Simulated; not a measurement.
# Br4Cu4S4Hg4, r2SCAN: a self-consistent calculation at fixed positions

Program: an electronic-structure code (development build), plane waves with its own PAW datasets. The cell is a known structure type with other elements put in, at an estimated volume. It was generated, and needn't be a real material.

## Input

Lengths are in Å, energies in eV and positions fractional. Keys for the starting density, mixing and convergence are left out.

```yaml
crystal:
  lattice:
    - [10.150953, 0.0, 0.0]
    - [0.0, 4.290845, 0.0]
    - [0.0, 0.0, 9.210589]
  atoms:
    - { symbol: Br, position: [0.25, 0.0, 0.4623] }
    - { symbol: Br, position: [0.75, 0.0, 0.5377] }
    - { symbol: Cu, position: [0.0925, 0.0, 0.2163] }
    - { symbol: Cu, position: [0.4075, 0.0, 0.2163] }
    - { symbol: Cu, position: [0.5925, 0.0, 0.7837] }
    - { symbol: Cu, position: [0.9075, 0.0, 0.7837] }
    - { symbol: Br, position: [0.25, 0.0, 0.0188] }
    - { symbol: Br, position: [0.75, 0.0, 0.9812] }
    - { symbol: S, position: [0.0078, 0.5, 0.7659] }
    - { symbol: S, position: [0.4922, 0.5, 0.7659] }
    - { symbol: S, position: [0.5078, 0.5, 0.2341] }
    - { symbol: S, position: [0.9922, 0.5, 0.2341] }
    - { symbol: Hg, position: [0.25, 0.5, 0.78217] }
    - { symbol: Hg, position: [0.75, 0.5, 0.21783] }
    - { symbol: Hg, position: [0.0, 0.5, 0.5] }
    - { symbol: Hg, position: [0.5, 0.5, 0.5] }
kpoints:
  mp_grid: { grid: [2, 4, 2], shift: [0.0, 0.5, 0.0] }
magnetization:
  spin_polarized: false
scf:
  occupations: { method: fermi_dirac, width: 0.0136 }
  lower_state_search: "off"
hamiltonian:
  pseudopotentials: { kind: paw }
  xc: r2scan
basis:
  ecutwfc: 500
```

## Result

- Free energy: -96636.5246 eV per cell, -6039.7828 eV per atom (its zero depends on the PAW datasets)
- Energy extrapolated to zero smearing: -96636.5246 eV per cell
- Valence electrons: 208
- k-points at the start of the run: 8
- Spin: not polarised

Electrons near each atom are the smooth valence density's integral over a sphere (radii in Å: Br 1.40, Cu 1.40, S 1.32, Hg 1.40). The spheres may overlap, only waves up to 11 Å⁻¹ are summed, and the values aren't ionic charges.

| Atom | Electrons |
|---|---|
| Br 1 | 6.05 |
| Br 2 | 6.05 |
| Cu 3 | 18.41 |
| Cu 4 | 18.41 |
| Cu 5 | 18.41 |
| Cu 6 | 18.41 |
| Br 7 | 6.17 |
| Br 8 | 6.17 |
| S 9 | 5.35 |
| S 10 | 5.35 |
| S 11 | 5.35 |
| S 12 | 5.35 |
| Hg 13 | 18.53 |
| Hg 14 | 18.53 |
| Hg 15 | 18.51 |
| Hg 16 | 18.51 |

Long-wave Fourier components of the smooth valence density, as the integral over the cell of the density times exp(-iG·r), in electrons:

| h k l | d, Å | Re | Im |
|---|---|---|---|
| 0 0 1 | 9.211 | -12.2 | 0.00 |
| 1 0 1 | 6.821 | -6.37 | 0.00 |
| 1 0 -1 | 6.821 | 6.37 | 0.00 |
| 2 0 0 | 5.075 | 24.3 | 0.00 |
| 0 0 2 | 4.605 | -56.9 | 0.00 |
| 2 0 1 | 4.445 | -30.9 | 0.00 |
| 2 0 -1 | 4.445 | -30.9 | 0.00 |
| 0 1 0 | 4.291 | 5.95 | 0.00 |
| 1 0 2 | 4.194 | -0.57 | 0.00 |
| 1 0 -2 | 4.194 | 0.57 | 0.00 |
| 0 1 1 | 3.889 | 35.9 | 0.00 |
| 0 1 -1 | 3.889 | 35.9 | 0.00 |
| 1 1 1 | 3.632 | -65.0 | 0.00 |
| 1 1 -1 | 3.632 | 65.0 | 0.00 |

This state isn't known to be the ground state.
